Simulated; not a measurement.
# Pt2Ga3, r2SCAN: a self-consistent calculation at fixed positions

Program: an electronic-structure code (development build), plane waves with its own PAW datasets. The cell is disordered. It was generated, and needn't be a real material.

## Input

Lengths are in Å, energies in eV and positions fractional. Keys for the starting density, mixing and convergence are left out.

```yaml
crystal:
  lattice:
    - [4.897985, 1.345047, -0.200393]
    - [-0.178778, 4.252856, 0.400126]
    - [0.740822, 0.414403, 4.318896]
  atoms:
    - { symbol: Pt, position: [0.826838, 0.463421, 0.995004] }
    - { symbol: Pt, position: [0.175317, 0.87545, 0.953536] }
    - { symbol: Ga, position: [0.360964, 0.268602, 0.220006] }
    - { symbol: Ga, position: [0.533587, 0.620268, 0.5207] }
    - { symbol: Ga, position: [0.868858, 0.998857, 0.487793] }
kpoints:
  mp_grid: { grid: [4, 5, 4], shift: [0.0, 0.5, 0.0] }
magnetization:
  spin_polarized: false
scf:
  occupations: { method: fermi_dirac }
  lower_state_search: "off"
hamiltonian:
  pseudopotentials: { kind: paw }
  xc: r2scan
basis:
  ecutwfc: 500
```

## Result

- Free energy: -36445.3384 eV per cell, -7289.0677 eV per atom (its zero depends on the PAW datasets)
- Energy extrapolated to zero smearing: -36445.2998 eV per cell
- Valence electrons: 75
- k-points at the start of the run: 42
- Spin: not polarised

Electrons near each atom are the smooth valence density's integral over a sphere (radii in Å: Pt 1.40, Ga 1.40). The spheres may overlap, only waves up to 11 Å⁻¹ are summed, and the values aren't ionic charges.

| Atom | Electrons |
|---|---|
| Pt 1 | 16.98 |
| Pt 2 | 17.02 |
| Ga 3 | 12.02 |
| Ga 4 | 12.11 |
| Ga 5 | 11.98 |

Long-wave Fourier components of the smooth valence density, as its integral over the cell times exp(-iG·r), in electrons:

| h k l | d, Å | Re | Im |
|---|---|---|---|
| 1 0 0 | 4.927 | 3.13 | 1.88 |
| 0 0 1 | 4.303 | 8.22 | -5.39 |
| 0 1 0 | 4.123 | -1.98 | 3.40 |
| 1 1 0 | 3.524 | 14.1 | -9.60 |
| 1 0 1 | 3.441 | 8.43 | -3.97 |
| 0 1 1 | 3.231 | -18.5 | -1.55 |
| 1 0 -1 | 3.072 | 15.6 | -15.3 |
| 1 1 1 | 3.061 | 4.23 | -2.80 |
| 1 -1 0 | 2.893 | 10.9 | -11.8 |
| 0 1 -1 | 2.775 | 5.68 | -4.37 |
| 1 1 -1 | 2.482 | -13.3 | -17.4 |
| 2 0 0 | 2.464 | -4.90 | 12.8 |
| 1 -1 -1 | 2.446 | -17.3 | -18.1 |
| 1 -1 1 | 2.358 | -20.5 | -31.0 |

This state isn't known to be the ground state.
